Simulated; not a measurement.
# As2Hf, PBEsol: a self-consistent calculation at fixed positions

Program: an electronic-structure code (development build), plane waves with its own PAW datasets. The cell is a known structure type with other elements put in, then strained and with its atoms displaced. It was generated, and needn't be a real material.

## Input

Lengths are in Å, energies in eV and positions fractional. Keys for the starting density, mixing and convergence are left out.

```yaml
crystal:
  lattice:
    - [2.024554, 3.496902, 0.002596]
    - [-2.025326, 3.497348, 0.003029]
    - [-0.000703, 0.005266, 6.560621]
  atoms:
    - { symbol: As, position: [0.252841, 0.322614, 0.216593] }
    - { symbol: As, position: [0.383708, 0.276096, 0.646247] }
    - { symbol: Hf, position: [0.005165, 0.012496, 0.994717] }
kpoints:
  mp_grid: { grid: [5, 5, 3], shift: [0.0, 0.0, 0.0] }
magnetization:
  spin_polarized: false
scf:
  occupations: { method: fermi_dirac }
  lower_state_search: "off"
hamiltonian:
  pseudopotentials: { kind: paw }
  xc: pbesol
basis:
  ecutwfc: 420
```

## Result

- Free energy: -25222.7955 eV per cell, -8407.5985 eV per atom (its zero depends on the PAW datasets)
- Energy extrapolated to zero smearing: -25222.7498 eV per cell
- Valence electrons: 56
- k-points at the start of the run: 38
- Spin: not polarised

Electrons near each atom are the smooth valence density's integral over a sphere (radii in Å: As 1.40, Hf 1.40). The spheres may overlap, only waves up to 11 Å⁻¹ are summed, and the values aren't ionic charges.

| Atom | Electrons |
|---|---|
| As 1 | 14.08 |
| As 2 | 13.59 |
| Hf 3 | 23.74 |

Long-wave Fourier components of the smooth valence density, as its integral over the cell times exp(-iG·r), in electrons:

| h k l | d, Å | Re | Im |
|---|---|---|---|
| 0 0 1 | 6.561 | 18.0 | -1.75 |
| 0 1 0 | 3.505 | 12.2 | -22.2 |
| 1 0 0 | 3.504 | 10.6 | -18.9 |
| 1 1 0 | 3.497 | 3.09 | 12.1 |
| 0 0 2 | 3.280 | 5.62 | -13.5 |
| 0 1 1 | 3.093 | 16.7 | 6.35 |
| 1 0 1 | 3.092 | 17.5 | -3.97 |
| 1 0 -1 | 3.090 | 26.8 | 6.57 |
| 0 1 -1 | 3.090 | 18.6 | -0.98 |
| 1 1 1 | 3.088 | 16.5 | -1.02 |
| 1 1 -1 | 3.084 | 21.0 | -11.2 |
| 0 1 2 | 2.396 | 7.21 | 11.7 |
| 1 0 2 | 2.396 | 7.53 | 15.7 |
| 1 1 2 | 2.394 | 30.9 | 1.50 |

This state isn't known to be the ground state.
